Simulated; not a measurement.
# Tb2Zn2O6, r2SCAN +U: a self-consistent calculation at fixed positions

Program: an electronic-structure code (development build), plane waves with its own PAW datasets. The cell is a known structure type with other elements put in, at an estimated volume. It was generated, and needn't be a real material.

## Input

Lengths are in Å, energies in eV and positions fractional. Keys for the starting density, mixing and convergence are left out.

```yaml
crystal:
  lattice:
    - [1.826989, 3.164448, 0.0]
    - [-3.653987, 0.0, 0.0]
    - [0.0, 0.0, 11.428178]
  symmetry: { detect: false, time_reversal: true }
  atoms:
    - { symbol: Tb, position: [0.0, 0.0, 0.0] }
    - { symbol: Tb, position: [0.0, 0.0, 0.5] }
    - { symbol: Zn, position: [0.66667, 0.33334, 0.25] }
    - { symbol: Zn, position: [0.33333, 0.66667, 0.75] }
    - { symbol: O, position: [0.0, 0.0, 0.25] }
    - { symbol: O, position: [0.0, 0.0, 0.75] }
    - { symbol: O, position: [0.66667, 0.33334, 0.08707] }
    - { symbol: O, position: [0.33333, 0.66667, 0.58707] }
    - { symbol: O, position: [0.66667, 0.33334, 0.41293] }
    - { symbol: O, position: [0.33334, 0.66667, 0.91293] }
kpoints:
  mp_grid: { grid: [6, 6, 2], shift: [0.0, 0.0, 0.5] }
magnetization:
  spin_polarized: false
scf:
  occupations: { method: fermi_dirac }
hamiltonian:
  pseudopotentials: { kind: paw }
  xc: r2scan
  hubbard:
    projectors: all-electron-ortho-atomic
    sites: [{ species: Zn, l: d, u_eff: 4.84 }]
basis:
  ecutwfc: 500
```

## Result

- Free energy: -29972.4954 eV per cell, -2997.2495 eV per atom (its zero depends on the PAW datasets)
- Energy extrapolated to zero smearing: -29972.3740 eV per cell
- Valence electrons: 98
- k-points at the start of the run: 36
- Spin: not polarised

Electrons near each atom are the smooth valence density's integral over a sphere (radii in Å: Tb 1.40, Zn 1.40, O 0.95). The spheres may overlap, only waves up to 11 Å⁻¹ are summed, and the values aren't ionic charges.

| Atom | Electrons |
|---|---|
| Tb 1 | 16.73 |
| Tb 2 | 16.73 |
| Zn 3 | 11.96 |
| Zn 4 | 11.96 |
| O 5 | 5.58 |
| O 6 | 5.58 |
| O 7 | 5.72 |
| O 8 | 5.72 |
| O 9 | 5.72 |
| O 10 | 5.72 |

Eigenvalues of the Hubbard occupation matrices (for one spin):

- Zn 3 3d: 0.95 1.00 1.00 1.00 1.00
- Zn 4 3d: 0.95 1.00 1.00 1.00 1.00

Long-wave Fourier components of the smooth valence density, as its integral over the cell times exp(-iG·r), in electrons:

| h k l | d, Å | Re | Im |
|---|---|---|---|
| 0 0 2 | 5.714 | 9.84 | 0.00 |
| 0 1 0 | 3.164 | 15.4 | 0.00 |
| 1 0 0 | 3.164 | 15.4 | 0.00 |
| 1 -1 0 | 3.164 | 15.4 | 0.00 |
| 0 1 1 | 3.050 | -22.9 | 0.00 |
| 0 1 -1 | 3.050 | 22.9 | 0.00 |
| 1 0 1 | 3.050 | 22.9 | 0.00 |
| 1 0 -1 | 3.050 | -22.9 | 0.00 |
| 1 -1 1 | 3.050 | -22.9 | 0.00 |
| 1 -1 -1 | 3.050 | 22.9 | 0.00 |
| 0 0 4 | 2.857 | 37.1 | 0.00 |
| 0 1 2 | 2.768 | 17.2 | 0.00 |
| 0 1 -2 | 2.768 | 17.2 | 0.00 |
| 1 0 2 | 2.768 | 17.2 | 0.00 |

This state isn't known to be the ground state.
